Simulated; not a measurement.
# Mo4Si2C8, revPBE: a self-consistent calculation at fixed positions

Program: an electronic-structure code (development build), plane waves with its own PAW datasets. The cell is a known structure type with other elements put in, at an estimated volume. It was generated, and needn't be a real material.

## Input

Lengths are in Å, energies in eV and positions fractional. Keys for the starting density, mixing and convergence are left out.

```yaml
crystal:
  lattice:
    - [-2.90707401, 0.0, 4.89083847]
    - [2.90707401, 0.0, 4.89083847]
    - [2.90707401, 5.69433628, 0.0]
  atoms:
    - { symbol: Mo, position: [0.4816, 0.4816, 0.25] }
    - { symbol: Mo, position: [0.7684, 0.7684, 0.25] }
    - { symbol: Mo, position: [0.5184, 0.5184, 0.75] }
    - { symbol: Mo, position: [0.2316, 0.2316, 0.75] }
    - { symbol: Si, position: [0.125, 0.125, 0.25] }
    - { symbol: Si, position: [0.875, 0.875, 0.75] }
    - { symbol: C, position: [0.3229, 0.1401, 0.0976] }
    - { symbol: C, position: [0.1401, 0.3229, 0.4024] }
    - { symbol: C, position: [0.2623, 0.7747, 0.4024] }
    - { symbol: C, position: [0.7747, 0.2623, 0.0976] }
    - { symbol: C, position: [0.6771, 0.8599, 0.9024] }
    - { symbol: C, position: [0.8599, 0.6771, 0.5976] }
    - { symbol: C, position: [0.7377, 0.2253, 0.5976] }
    - { symbol: C, position: [0.2253, 0.7377, 0.9024] }
kpoints:
  mp_grid: { grid: [4, 4, 3], shift: [0.0, 0.0, 0.0] }
magnetization:
  spin_polarized: false
scf:
  occupations: { method: cold, width: 0.0948 }
  lower_state_search: "off"
hamiltonian:
  pseudopotentials: { kind: paw }
  xc: revpbe
basis:
  ecutwfc: 420
```

## Result

- Free energy: -23113.1329 eV per cell, -1650.9381 eV per atom (its zero depends on the PAW datasets)
- Energy extrapolated to zero smearing: -23113.1343 eV per cell
- Valence electrons: 96
- k-points at the start of the run: 17
- Spin: not polarised

Electrons near each atom are the smooth valence density's integral over a sphere (radii in Å: Mo 1.40, Si 1.40, C 1.06). The spheres may overlap, only waves up to 11 Å⁻¹ are summed, and the values aren't ionic charges.

| Atom | Electrons |
|---|---|
| Mo 1 | 12.86 |
| Mo 2 | 12.86 |
| Mo 3 | 12.86 |
| Mo 4 | 12.86 |
| Si 5 | 6.12 |
| Si 6 | 6.12 |
| C 7 | 4.01 |
| C 8 | 4.01 |
| C 9 | 4.01 |
| C 10 | 4.01 |
| C 11 | 4.01 |
| C 12 | 4.01 |
| C 13 | 4.01 |
| C 14 | 4.01 |

Long-wave Fourier components of the smooth valence density, as its integral over the cell times exp(-iG·r), in electrons:

| h k l | d, Å | Re | Im |
|---|---|---|---|
| 0 1 0 | 4.577 | -13.4 | 0.00 |
| 0 1 1 | 4.577 | 13.4 | 0.00 |
| 1 0 0 | 4.577 | -13.4 | 0.00 |
| 1 0 -1 | 4.577 | -13.4 | 0.00 |
| 1 1 -1 | 3.710 | -1.66 | 0.00 |
| 1 1 1 | 3.710 | 1.66 | 0.00 |
| 0 1 2 | 3.023 | 3.96 | 0.00 |
| 0 1 -1 | 3.023 | -3.97 | 0.00 |
| 1 0 1 | 3.023 | 3.97 | 0.00 |
| 1 0 -2 | 3.023 | 3.96 | 0.00 |
| 0 0 2 | 2.847 | -24.4 | 0.00 |
| 1 2 0 | 2.759 | -21.3 | 0.00 |
| 1 2 1 | 2.759 | -21.3 | 0.00 |
| 2 1 0 | 2.759 | -21.3 | 0.00 |

This state isn't known to be the ground state.
